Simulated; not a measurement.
# DyCu2, r2SCAN: a self-consistent calculation at fixed positions

Program: an electronic-structure code (development build), plane waves with its own PAW datasets. The cell is a known structure type with other elements put in, at an estimated volume. It was generated, and needn't be a real material.

## Input

Lengths are in Å, energies in eV and positions fractional. Keys for the starting density, mixing and convergence are left out.

```yaml
crystal:
  lattice:
    - [2.1003035, 3.63783105, 0.0]
    - [-2.1003035, 3.63783105, 0.0]
    - [0.0, 0.0, 3.69208674]
  atoms:
    - { symbol: Dy, position: [0.0, 0.0, 0.0] }
    - { symbol: Cu, position: [0.3333, 0.3334, 0.5] }
    - { symbol: Cu, position: [0.6666, 0.6667, 0.5] }
kpoints:
  mp_grid: { grid: [5, 5, 5], shift: [0.0, 0.0, 0.0] }
magnetization:
  spin_polarized: false
scf:
  occupations: { method: fermi_dirac }
  lower_state_search: "off"
hamiltonian:
  pseudopotentials: { kind: paw }
  xc: r2scan
basis:
  ecutwfc: 500
```

## Result

- Free energy: -23876.2161 eV per cell, -7958.7387 eV per atom (its zero depends on the PAW datasets)
- Energy extrapolated to zero smearing: -23876.0451 eV per cell
- Valence electrons: 58
- k-points at the start of the run: 27
- Spin: not polarised

Electrons near each atom are the smooth valence density's integral over a sphere (radii in Å: Dy 1.40, Cu 1.40). The spheres may overlap, only waves up to 11 Å⁻¹ are summed, and the values aren't ionic charges.

| Atom | Electrons |
|---|---|
| Dy 1 | 17.86 |
| Cu 2 | 18.70 |
| Cu 3 | 18.70 |

Long-wave Fourier components of the smooth valence density, as the integral over the cell of the density times exp(-iG·r), in electrons:

| h k l | d, Å | Re | Im |
|---|---|---|---|
| 0 0 1 | 3.692 | -17.3 | 0.00 |
| 0 1 0 | 3.638 | -1.51 | 0.00 |
| 1 0 0 | 3.638 | -1.51 | 0.00 |
| 1 1 0 | 3.638 | -1.51 | 0.00 |
| 0 1 1 | 2.591 | 24.8 | 0.00 |
| 0 1 -1 | 2.591 | 24.8 | 0.00 |
| 1 0 1 | 2.591 | 24.8 | 0.00 |
| 1 0 -1 | 2.591 | 24.8 | 0.00 |
| 1 1 1 | 2.591 | 24.8 | 0.00 |
| 1 1 -1 | 2.591 | 24.8 | 0.00 |
| 1 -1 0 | 2.100 | 32.8 | 0.01 |
| 1 2 0 | 2.100 | 32.7 | -0.01 |
| 2 1 0 | 2.100 | 32.7 | 0.01 |
| 0 0 2 | 1.846 | 29.1 | 0.00 |

A later search on this cell and these settings reached a state 120 meV per atom lower, so the state above isn't the ground state. Spin polarisation was switched off, and a magnetic state may lie much lower.
